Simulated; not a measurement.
# Au2Yb2Sb2, PBE: a self-consistent calculation at fixed positions

Program: an electronic-structure code (development build), plane waves with its own PAW datasets. The cell is strained, with displaced atoms. It was generated, and needn't be a real material.

## Input

Lengths are in Å, energies in eV and positions fractional. Keys for the starting density, mixing and convergence are left out.

```yaml
crystal:
  lattice:
    - [4.618477, -0.18443, -0.073446]
    - [-2.468959, 4.21291, 0.039999]
    - [-0.122408, 0.006305, 7.587577]
  atoms:
    - { symbol: Au, position: [0.326335, 0.667739, 0.043948] }
    - { symbol: Au, position: [0.664313, 0.338372, 0.541015] }
    - { symbol: Yb, position: [0.998241, 0.005451, 0.246012] }
    - { symbol: Yb, position: [0.998708, 0.998443, 0.745426] }
    - { symbol: Sb, position: [0.336253, 0.6751, 0.483099] }
    - { symbol: Sb, position: [0.663957, 0.334931, 0.967231] }
kpoints:
  mp_grid: { grid: [5, 5, 3], shift: [0.5, 0.0, 0.0] }
magnetization:
  spin_polarized: true
scf:
  occupations: { method: fermi_dirac }
hamiltonian:
  pseudopotentials: { kind: paw }
  xc: pbe
basis:
  ecutwfc: 420
```

## Result

- Free energy: -66862.1934 eV per cell, -11143.6989 eV per atom (its zero depends on the PAW datasets)
- Energy extrapolated to zero smearing: -66862.1274 eV per cell
- Valence electrons: 116
- k-points at the start of the run: 38
- Spin: collinear, with every site's spin moment under 0.01 μB

Electrons near each atom are the smooth valence density's integral over a sphere (radii in Å: Au 1.40, Yb 1.40, Sb 1.40). The spheres may overlap, only waves up to 11 Å⁻¹ are summed, and the values aren't ionic charges.

| Atom | Electrons |
|---|---|
| Au 1 | 17.93 |
| Au 2 | 17.95 |
| Yb 3 | 22.03 |
| Yb 4 | 22.06 |
| Sb 5 | 13.24 |
| Sb 6 | 13.24 |

Long-wave Fourier components of the smooth valence density, as the integral over the cell of the density times exp(-iG·r), in electrons:

| h k l | d, Å | Re | Im |
|---|---|---|---|
| 0 0 1 | 7.585 | -0.37 | 1.03 |
| 1 -1 0 | 4.160 | 12.5 | -0.22 |
| 0 1 0 | 4.111 | 12.7 | 0.16 |
| 1 0 0 | 3.890 | 12.6 | -0.05 |
| 0 0 2 | 3.792 | 6.82 | -9.72 |
| 1 -1 -1 | 3.693 | -10.4 | 5.15 |
| 0 1 -1 | 3.615 | -8.20 | 5.26 |
| 0 1 1 | 3.614 | 8.02 | 4.16 |
| 1 -1 1 | 3.604 | 9.26 | 5.14 |
| 1 0 -1 | 3.500 | 9.41 | -4.79 |
| 1 0 1 | 3.424 | -7.87 | -5.86 |
| 1 -1 -2 | 2.844 | -51.0 | -2.53 |
| 0 1 -2 | 2.788 | -50.2 | -0.38 |
| 0 1 2 | 2.787 | -46.8 | 2.52 |

This state isn't known to be the ground state.
